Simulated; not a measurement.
# H2S, r2SCAN: a self-consistent calculation at fixed positions

Program: an electronic-structure code (development build), plane waves with its own PAW datasets. The cell matches entry 1539474 of the Crystallography Open Database, at 1.037 times its volume per atom.

## Input

Lengths are in Å, energies in eV and positions fractional. Keys for the starting density, mixing and convergence are left out.

```yaml
crystal:
  lattice:
    - [0.0, 2.89118123, 2.89118123]
    - [2.89118123, 0.0, 2.89118123]
    - [2.89118123, 2.89118123, 0.0]
  atoms:
    - { symbol: H, position: [0.25, 0.25, 0.25] }
    - { symbol: H, position: [0.75, 0.75, 0.75] }
    - { symbol: S, position: [0.0, 0.0, 0.0] }
kpoints:
  mp_grid: { grid: [5, 5, 5], shift: [0.0, 0.0, 0.0] }
magnetization:
  spin_polarized: false
scf:
  occupations: { method: gaussian, width: 0.05 }
  lower_state_search: "off"
hamiltonian:
  pseudopotentials: { kind: paw }
  xc: r2scan
basis:
  ecutwfc: 500
```

## Result

- Free energy: -932.7446 eV per cell, -310.9149 eV per atom (its zero depends on the PAW datasets)
- Energy extrapolated to zero smearing: -932.7424 eV per cell
- Valence electrons: 8
- k-points at the start of the run: 10
- Spin: not polarised

Electrons near each atom are the smooth valence density's integral over a sphere (radii in Å: H 0.66, S 1.32). The spheres may overlap, only waves up to 11 Å⁻¹ are summed, and the values aren't ionic charges.

| Atom | Electrons |
|---|---|
| H 1 | 0.37 |
| H 2 | 0.37 |
| S 3 | 4.79 |

Long-wave Fourier components of the smooth valence density, as its integral over the cell times exp(-iG·r), in electrons:

| h k l | d, Å | Re | Im |
|---|---|---|---|
| 0 0 1 | 3.338 | 2.93 | 0.00 |
| 0 1 0 | 3.338 | 2.93 | 0.00 |
| 1 0 0 | 3.338 | 2.93 | 0.00 |
| 1 1 1 | 3.338 | 2.93 | 0.00 |
| 0 1 1 | 2.891 | 1.34 | 0.00 |
| 1 0 1 | 2.891 | 1.34 | 0.00 |
| 1 1 0 | 2.891 | 1.34 | 0.00 |
| 1 2 1 | 2.044 | 1.38 | 0.00 |
| 2 1 1 | 2.044 | 1.38 | 0.00 |
| 0 1 -1 | 2.044 | 1.38 | 0.00 |
| 1 0 -1 | 2.044 | 1.38 | 0.00 |
| 1 1 2 | 2.044 | 1.38 | 0.00 |
| 1 -1 0 | 2.044 | 1.38 | 0.00 |
| 0 1 2 | 1.743 | 0.32 | 0.00 |

This state isn't known to be the ground state.
